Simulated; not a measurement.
# La2O2Pt, LDA: a self-consistent calculation at fixed positions

Program: an electronic-structure code (development build), plane waves with its own PAW datasets. The cell is a known structure type with other elements put in, then strained and with its atoms displaced. It was generated, and needn't be a real material.

## Input

Lengths are in Å, energies in eV and positions fractional. Keys for the starting density, mixing and convergence are left out.

```yaml
crystal:
  lattice:
    - [0.09648, 3.892893, 0.04249]
    - [3.812522, 0.09648, 0.067429]
    - [1.847283, 1.927124, -6.270456]
  atoms:
    - { symbol: La, position: [0.367521, 0.379398, 0.293788] }
    - { symbol: La, position: [0.666506, 0.649327, 0.671972] }
    - { symbol: O, position: [0.725148, 0.229615, 0.497876] }
    - { symbol: O, position: [0.275381, 0.780424, 0.470756] }
    - { symbol: Pt, position: [0.930016, 0.979013, 0.990788] }
kpoints:
  mp_grid: { grid: [5, 5, 3], shift: [0.5, 0.0, 0.5] }
magnetization:
  spin_polarized: false
scf:
  occupations: { method: methfessel_paxton, width: 0.0473 }
  lower_state_search: "off"
hamiltonian:
  pseudopotentials: { kind: paw }
  xc: lda
basis:
  ecutwfc: 420
```

## Result

- Free energy: -25514.8250 eV per cell, -5102.9650 eV per atom (its zero depends on the PAW datasets)
- Energy extrapolated to zero smearing: -25514.8250 eV per cell
- Valence electrons: 52
- k-points at the start of the run: 38
- Spin: not polarised

Electrons near each atom are the smooth valence density's integral over a sphere (radii in Å: La 1.40, O 0.95, Pt 1.40). The spheres may overlap, only waves up to 11 Å⁻¹ are summed, and the values aren't ionic charges.

| Atom | Electrons |
|---|---|
| La 1 | 8.52 |
| La 2 | 8.49 |
| O 3 | 5.79 |
| O 4 | 5.79 |
| Pt 5 | 16.89 |

Long-wave Fourier components of the smooth valence density, as its integral over the cell times exp(-iG·r), in electrons:

| h k l | d, Å | Re | Im |
|---|---|---|---|
| 0 0 1 | 6.322 | -1.55 | -0.88 |
| 1 0 0 | 3.738 | 3.61 | 6.28 |
| 1 0 1 | 3.696 | 6.25 | 6.28 |
| 0 1 0 | 3.680 | 7.17 | 2.31 |
| 0 1 1 | 3.612 | 6.94 | 2.29 |
| 0 0 2 | 3.161 | 14.2 | 1.76 |
| 1 0 -1 | 2.887 | 19.2 | 2.16 |
| 0 1 -1 | 2.874 | 15.4 | -0.35 |
| 1 0 2 | 2.829 | 16.1 | 6.27 |
| 1 1 1 | 2.790 | 6.79 | 4.81 |
| 0 1 2 | 2.779 | 16.7 | 3.36 |
| 1 -1 0 | 2.655 | 7.27 | 2.56 |
| 1 1 0 | 2.591 | 14.3 | 5.06 |
| 1 1 2 | 2.517 | 11.7 | 6.92 |

This state isn't known to be the ground state.
